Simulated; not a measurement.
# Al4As5Br2, a composed functional: a self-consistent calculation at fixed positions

Program: an electronic-structure code (development build), plane waves with its own PAW datasets. The cell is a crystal's, with a point defect. It was generated, and needn't be a real material.

## Input

Lengths are in Å, energies in eV and positions fractional. Keys for the starting density, mixing and convergence are left out.

```yaml
crystal:
  lattice:
    - [3.979536, 4.556358, -0.035328]
    - [3.966461, -4.544738, -0.040001]
    - [1.394383, -0.001874, -7.472578]
  atoms:
    - { symbol: Al, position: [0.146008, 0.847383, 0.993739] }
    - { symbol: Al, position: [0.840768, 0.157631, 0.511759] }
    - { symbol: Al, position: [0.666305, 0.371894, 0.925904] }
    - { symbol: Al, position: [0.357754, 0.657228, 0.432864] }
    - { symbol: As, position: [0.178906, 0.109827, 0.66916] }
    - { symbol: As, position: [0.089973, 0.165597, 0.173446] }
    - { symbol: As, position: [0.028467, 0.45845, 0.008205] }
    - { symbol: As, position: [0.413771, 0.349977, 0.196839] }
    - { symbol: As, position: [0.340234, 0.434756, 0.69029] }
    - { symbol: Br, position: [0.622569, 0.839472, 0.92855] }
    - { symbol: Br, position: [0.884323, 0.615214, 0.419568] }
kpoints:
  mp_grid: { grid: [3, 3, 3], shift: [0.0, 0.0, 0.0] }
magnetization:
  spin_polarized: false
scf:
  occupations: { method: fermi_dirac }
  lower_state_search: "off"
hamiltonian:
  pseudopotentials: { kind: paw }
  xc: { exchange: r2scan, correlation: pbesol }
basis:
  ecutwfc: 500
```

## Result

- Free energy: -32116.5467 eV per cell, -2919.6861 eV per atom (its zero depends on the PAW datasets)
- Energy extrapolated to zero smearing: -32116.4799 eV per cell
- Valence electrons: 101
- k-points at the start of the run: 14
- Spin: not polarised

Electrons near each atom are the smooth valence density's integral over a sphere (radii in Å: Al 1.40, As 1.40, Br 1.40). The spheres may overlap, only waves up to 11 Å⁻¹ are summed, and the values aren't ionic charges.

| Atom | Electrons |
|---|---|
| Al 1 | 1.89 |
| Al 2 | 1.72 |
| Al 3 | 1.98 |
| Al 4 | 1.93 |
| As 5 | 14.37 |
| As 6 | 14.63 |
| As 7 | 14.54 |
| As 8 | 14.39 |
| As 9 | 14.47 |
| Br 10 | 6.09 |
| Br 11 | 6.10 |

Long-wave Fourier components of the smooth valence density, as its integral over the cell times exp(-iG·r), in electrons:

| h k l | d, Å | Re | Im |
|---|---|---|---|
| 0 0 1 | 7.459 | 13.0 | -1.07 |
| 1 0 0 | 5.930 | 11.5 | -31.7 |
| 0 1 0 | 5.912 | -17.3 | -30.9 |
| 1 0 1 | 5.012 | 14.1 | -2.55 |
| 0 1 1 | 5.005 | -13.8 | -1.88 |
| 1 -1 0 | 4.551 | 31.3 | 7.63 |
| 1 0 -1 | 4.343 | 0.82 | 6.09 |
| 0 1 -1 | 4.334 | 0.00 | -6.97 |
| 1 1 0 | 3.899 | -16.2 | -2.00 |
| 1 -1 -1 | 3.886 | -5.29 | 9.57 |
| 1 -1 1 | 3.883 | -13.6 | 9.72 |
| 1 1 1 | 3.766 | -10.2 | -2.51 |
| 0 0 2 | 3.729 | -11.1 | -27.3 |
| 1 0 2 | 3.388 | -12.1 | 17.2 |

This state isn't known to be the ground state.
